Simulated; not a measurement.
# Nb4Pd5ClK, a composed functional: a self-consistent calculation at fixed positions

Program: an electronic-structure code (development build), plane waves with its own PAW datasets. The cell is a known structure type with other elements put in, at an estimated volume. It was generated, and needn't be a real material.

## Input

Lengths are in Å, energies in eV and positions fractional. Keys for the starting density, mixing and convergence are left out.

```yaml
crystal:
  lattice:
    - [4.590852, 0.0, 0.0]
    - [0.0, 4.590852, 0.0]
    - [0.0, 0.0, 9.255732]
  atoms:
    - { symbol: Nb, position: [0.5, 0.0, 0.0] }
    - { symbol: Nb, position: [0.0, 0.5, 0.0] }
    - { symbol: Pd, position: [0.0, 0.0, 0.0] }
    - { symbol: Nb, position: [0.5, 0.5, 0.2396] }
    - { symbol: Nb, position: [0.5, 0.5, 0.7604] }
    - { symbol: Cl, position: [0.5, 0.5, 0.5] }
    - { symbol: Pd, position: [0.0, 0.5, 0.252] }
    - { symbol: Pd, position: [0.5, 0.0, 0.252] }
    - { symbol: Pd, position: [0.0, 0.5, 0.748] }
    - { symbol: Pd, position: [0.5, 0.0, 0.748] }
    - { symbol: K, position: [0.0, 0.0, 0.5] }
kpoints:
  mp_grid: { grid: [4, 4, 2], shift: [0.5, 0.5, 0.0] }
magnetization:
  spin_polarized: false
scf:
  occupations: { method: methfessel_paxton, width: 0.0625 }
  lower_state_search: "off"
hamiltonian:
  pseudopotentials: { kind: paw }
  xc: { exchange: pbe, correlation: pbe }
basis:
  ecutwfc: 420
```

## Result

- Free energy: -55677.9152 eV per cell, -5061.6287 eV per atom (its zero depends on the PAW datasets)
- Energy extrapolated to zero smearing: -55677.9133 eV per cell
- Valence electrons: 158
- k-points at the start of the run: 6
- Spin: not polarised

Electrons near each atom are the smooth valence density's integral over a sphere (radii in Å: Nb 1.40, Pd 1.40, Cl 1.28, K 1.40). The spheres may overlap, only waves up to 11 Å⁻¹ are summed, and the values aren't ionic charges.

| Atom | Electrons |
|---|---|
| Nb 1 | 12.07 |
| Nb 2 | 12.07 |
| Pd 3 | 18.18 |
| Nb 4 | 12.20 |
| Nb 5 | 12.20 |
| Cl 6 | 6.37 |
| Pd 7 | 17.88 |
| Pd 8 | 17.88 |
| Pd 9 | 17.88 |
| Pd 10 | 17.88 |
| K 11 | 7.92 |

Long-wave Fourier components of the smooth valence density, as its integral over the cell times exp(-iG·r), in electrons:

| h k l | d, Å | Re | Im |
|---|---|---|---|
| 0 0 1 | 9.256 | 27.1 | 0.00 |
| 0 0 2 | 4.628 | -32.5 | 0.00 |
| 0 1 0 | 4.591 | -2.76 | 0.00 |
| 1 0 0 | 4.591 | -2.76 | 0.00 |
| 0 1 1 | 4.113 | 11.3 | 0.00 |
| 0 1 -1 | 4.113 | 11.3 | 0.00 |
| 1 0 1 | 4.113 | 11.3 | 0.00 |
| 1 0 -1 | 4.113 | 11.3 | 0.00 |
| 0 1 2 | 3.259 | 28.4 | 0.00 |
| 0 1 -2 | 3.259 | 28.4 | 0.00 |
| 1 0 2 | 3.259 | 28.4 | 0.00 |
| 1 0 -2 | 3.259 | 28.4 | 0.00 |
| 1 1 0 | 3.246 | -27.6 | 0.00 |
| 1 -1 0 | 3.246 | -27.6 | 0.00 |

This state isn't known to be the ground state.
